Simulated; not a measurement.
# Sc2Ge2Au2, PBE: a self-consistent calculation at fixed positions

Program: an electronic-structure code (development build), plane waves with its own PAW datasets. The cell is strained, with displaced atoms. It was generated, and needn't be a real material.

## Input

Lengths are in Å, energies in eV and positions fractional. Keys for the starting density, mixing and convergence are left out.

```yaml
crystal:
  lattice:
    - [2.060022, 3.623927, -0.087754]
    - [-2.126009, 3.662025, -0.047641]
    - [-0.06374, -0.124214, 6.593245]
  atoms:
    - { symbol: Sc, position: [0.959173, 0.01746, 0.001487] }
    - { symbol: Sc, position: [0.929638, 0.039804, 0.468636] }
    - { symbol: Ge, position: [0.317864, 0.348752, 0.281324] }
    - { symbol: Ge, position: [0.727945, 0.610982, 0.771091] }
    - { symbol: Au, position: [0.335191, 0.363059, 0.688982] }
    - { symbol: Au, position: [0.658801, 0.718554, 0.182049] }
kpoints:
  mp_grid: { grid: [5, 5, 3], shift: [0.0, 0.5, 0.5] }
magnetization:
  spin_polarized: false
scf:
  occupations: { method: fermi_dirac }
  lower_state_search: "off"
hamiltonian:
  pseudopotentials: { kind: paw }
  xc: pbe
basis:
  ecutwfc: 420
```

## Result

- Free energy: -39162.6232 eV per cell, -6527.1039 eV per atom (its zero depends on the PAW datasets)
- Energy extrapolated to zero smearing: -39162.6001 eV per cell
- Valence electrons: 88
- k-points at the start of the run: 38
- Spin: not polarised

Electrons near each atom are the smooth valence density's integral over a sphere (radii in Å: Sc 1.40, Ge 1.40, Au 1.40). The spheres may overlap, only waves up to 11 Å⁻¹ are summed, and the values aren't ionic charges.

| Atom | Electrons |
|---|---|
| Sc 1 | 9.81 |
| Sc 2 | 9.80 |
| Ge 3 | 13.49 |
| Ge 4 | 13.49 |
| Au 5 | 18.27 |
| Au 6 | 18.29 |

Long-wave Fourier components of the smooth valence density, as the integral over the cell of the density times exp(-iG·r), in electrons:

| h k l | d, Å | Re | Im |
|---|---|---|---|
| 0 0 1 | 6.589 | 0.05 | -1.52 |
| 0 1 0 | 3.658 | -11.5 | -1.47 |
| 1 1 0 | 3.641 | -10.6 | 6.15 |
| 1 0 0 | 3.599 | -6.41 | 5.61 |
| 0 0 2 | 3.294 | -23.5 | -9.15 |
| 1 1 -1 | 3.239 | -0.29 | -13.9 |
| 1 0 -1 | 3.207 | -0.26 | 8.58 |
| 0 1 -1 | 3.200 | -2.54 | 20.4 |
| 0 1 1 | 3.196 | 7.37 | 3.37 |
| 1 1 1 | 3.137 | -3.05 | -8.26 |
| 1 0 1 | 3.112 | 1.67 | 11.8 |
| 1 1 -2 | 2.490 | 25.2 | -6.65 |
| 1 0 -2 | 2.474 | 20.5 | -4.19 |
| 0 1 -2 | 2.450 | 22.5 | -5.41 |

This state isn't known to be the ground state.
